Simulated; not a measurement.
# Fe8Si4, r2SCAN: a self-consistent calculation at fixed positions

Program: an electronic-structure code (development build), plane waves with its own PAW datasets. The cell is a slab in vacuum. It was generated, and needn't be a real material.

## Input

Lengths are in Å, energies in eV and positions fractional. Keys for the starting density, mixing and convergence are left out.

```yaml
crystal:
  lattice:
    - [11.151154, 0.0, 0.0]
    - [0.78389, 4.047561, 0.0]
    - [0.0, 0.0, 19.60628191]
  atoms:
    - { symbol: Fe, position: [0.665751, 0.181809, 0.47992464] }
    - { symbol: Fe, position: [0.218484, 0.409959, 0.56273147] }
    - { symbol: Fe, position: [0.891284, 0.038912, 0.43670185] }
    - { symbol: Fe, position: [0.442952, 0.282456, 0.52588827] }
    - { symbol: Fe, position: [0.255202, 0.38499, 0.43353452] }
    - { symbol: Fe, position: [0.807174, 0.620122, 0.51242333] }
    - { symbol: Fe, position: [0.528424, 0.73144, 0.44371306] }
    - { symbol: Fe, position: [0.084641, 0.965145, 0.52584876] }
    - { symbol: Si, position: [0.02146, 0.488251, 0.47677084] }
    - { symbol: Si, position: [0.580538, 0.734732, 0.55617112] }
    - { symbol: Si, position: [0.311748, 0.849062, 0.48508968] }
    - { symbol: Si, position: [0.859664, 0.079423, 0.56646548] }
kpoints:
  mp_grid: { grid: [2, 5, 1], shift: [0.0, 0.0, 0.0] }
magnetization:
  spin_polarized: false
scf:
  occupations: { method: fermi_dirac }
  lower_state_search: "off"
hamiltonian:
  pseudopotentials: { kind: paw }
  xc: r2scan
efield:
  axis: 3
  dipole_correction: true
basis:
  ecutwfc: 500
```

## Result

- Free energy: -38420.5429 eV per cell, -3201.7119 eV per atom (its zero depends on the PAW datasets)
- Energy extrapolated to zero smearing: -38420.0251 eV per cell
- Valence electrons: 144
- k-points at the start of the run: 6
- Spin: not polarised

Electrons near each atom are the smooth valence density's integral over a sphere (radii in Å: Fe 1.40, Si 1.40). The spheres may overlap, only waves up to 11 Å⁻¹ are summed, and the values aren't ionic charges.

| Atom | Electrons |
|---|---|
| Fe 1 | 15.45 |
| Fe 2 | 15.29 |
| Fe 3 | 15.32 |
| Fe 4 | 15.47 |
| Fe 5 | 15.40 |
| Fe 6 | 15.71 |
| Fe 7 | 15.40 |
| Fe 8 | 15.62 |
| Si 9 | 3.35 |
| Si 10 | 3.16 |
| Si 11 | 3.37 |
| Si 12 | 3.14 |

Long-wave Fourier components of the smooth valence density, as its integral over the cell times exp(-iG·r), in electrons:

| h k l | d, Å | Re | Im |
|---|---|---|---|
| 0 0 1 | 19.606 | -136 | -5.57 |
| 1 0 0 | 10.948 | -2.90 | -2.77 |
| 0 0 2 | 9.803 | 115 | 9.85 |
| 1 0 1 | 9.559 | 7.92 | 4.20 |
| 1 0 -1 | 9.559 | -1.84 | -1.11 |
| 1 0 2 | 7.303 | -12.8 | -3.18 |
| 1 0 -2 | 7.303 | 6.00 | 6.97 |
| 0 0 3 | 6.535 | -85.5 | -11.8 |
| 1 0 3 | 5.612 | 16.9 | 0.21 |
| 1 0 -3 | 5.612 | -9.41 | -14.0 |
| 2 0 0 | 5.474 | -9.51 | -0.21 |
| 2 0 1 | 5.272 | 12.6 | -1.30 |
| 2 0 -1 | 5.272 | 4.50 | 2.58 |
| 0 0 4 | 4.902 | 53.1 | 10.8 |

This state isn't known to be the ground state.
